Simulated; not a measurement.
# Cd4As6I2, PBE: a self-consistent calculation at fixed positions

Program: an electronic-structure code (development build), plane waves with its own PAW datasets. The cell is strained, with displaced atoms. It was generated, and needn't be a real material.

## Input

Lengths are in Å, energies in eV and positions fractional. Keys for the starting density, mixing and convergence are left out.

```yaml
crystal:
  lattice:
    - [4.097535, 4.731679, 0.041105]
    - [4.037079, -4.67852, -0.00425]
    - [1.382955, -0.027684, -7.700538]
  atoms:
    - { symbol: Cd, position: [0.379679, 0.078125, 0.711892] }
    - { symbol: Cd, position: [0.866741, 0.59813, 0.821379] }
    - { symbol: Cd, position: [0.604828, 0.874095, 0.287152] }
    - { symbol: Cd, position: [0.102868, 0.386018, 0.211589] }
    - { symbol: As, position: [0.148426, 0.054237, 0.042268] }
    - { symbol: As, position: [0.959663, 0.853828, 0.484741] }
    - { symbol: As, position: [0.834946, 0.971391, 0.984892] }
    - { symbol: As, position: [0.063738, 0.183939, 0.526105] }
    - { symbol: As, position: [0.859556, 0.218499, 0.740684] }
    - { symbol: As, position: [0.1871, 0.824765, 0.25116] }
    - { symbol: I, position: [0.40717, 0.630725, 0.736929] }
    - { symbol: I, position: [0.651004, 0.397357, 0.259778] }
kpoints:
  mp_grid: { grid: [3, 3, 3], shift: [0.0, 0.0, 0.0] }
magnetization:
  spin_polarized: false
scf:
  occupations: { method: fermi_dirac }
  lower_state_search: "off"
hamiltonian:
  pseudopotentials: { kind: paw }
  xc: pbe
basis:
  ecutwfc: 420
```

## Result

- Free energy: -77177.2678 eV per cell, -6431.4390 eV per atom (its zero depends on the PAW datasets)
- Energy extrapolated to zero smearing: -77177.2662 eV per cell
- Valence electrons: 204
- k-points at the start of the run: 14
- Spin: not polarised

Electrons near each atom are the smooth valence density's integral over a sphere (radii in Å: Cd 1.40, As 1.40, I 1.40). The spheres may overlap, only waves up to 11 Å⁻¹ are summed, and the values aren't ionic charges.

| Atom | Electrons |
|---|---|
| Cd 1 | 18.69 |
| Cd 2 | 18.73 |
| Cd 3 | 18.75 |
| Cd 4 | 18.81 |
| As 5 | 14.86 |
| As 6 | 14.52 |
| As 7 | 14.63 |
| As 8 | 14.84 |
| As 9 | 14.66 |
| As 10 | 14.62 |
| I 11 | 15.12 |
| I 12 | 15.13 |

Long-wave Fourier components of the smooth valence density, as its integral over the cell times exp(-iG·r), in electrons:

| h k l | d, Å | Re | Im |
|---|---|---|---|
| 0 0 1 | 7.707 | 0.34 | -2.77 |
| 1 0 0 | 6.144 | 31.9 | 1.96 |
| 0 1 0 | 6.057 | 26.4 | -0.06 |
| 1 0 1 | 5.130 | -0.13 | 2.79 |
| 0 1 1 | 5.113 | 4.00 | -0.01 |
| 1 -1 0 | 4.705 | 10.7 | 3.80 |
| 1 0 -1 | 4.534 | 10.2 | 8.05 |
| 0 1 -1 | 4.475 | -9.55 | 1.19 |
| 1 -1 -1 | 4.033 | -11.6 | -1.79 |
| 1 1 0 | 4.006 | -3.58 | -24.9 |
| 1 -1 1 | 3.999 | 11.3 | -2.36 |
| 0 0 2 | 3.853 | -54.2 | -2.16 |
| 1 1 1 | 3.836 | 3.81 | 1.14 |
| 0 1 2 | 3.473 | 11.0 | -11.6 |

This state isn't known to be the ground state.
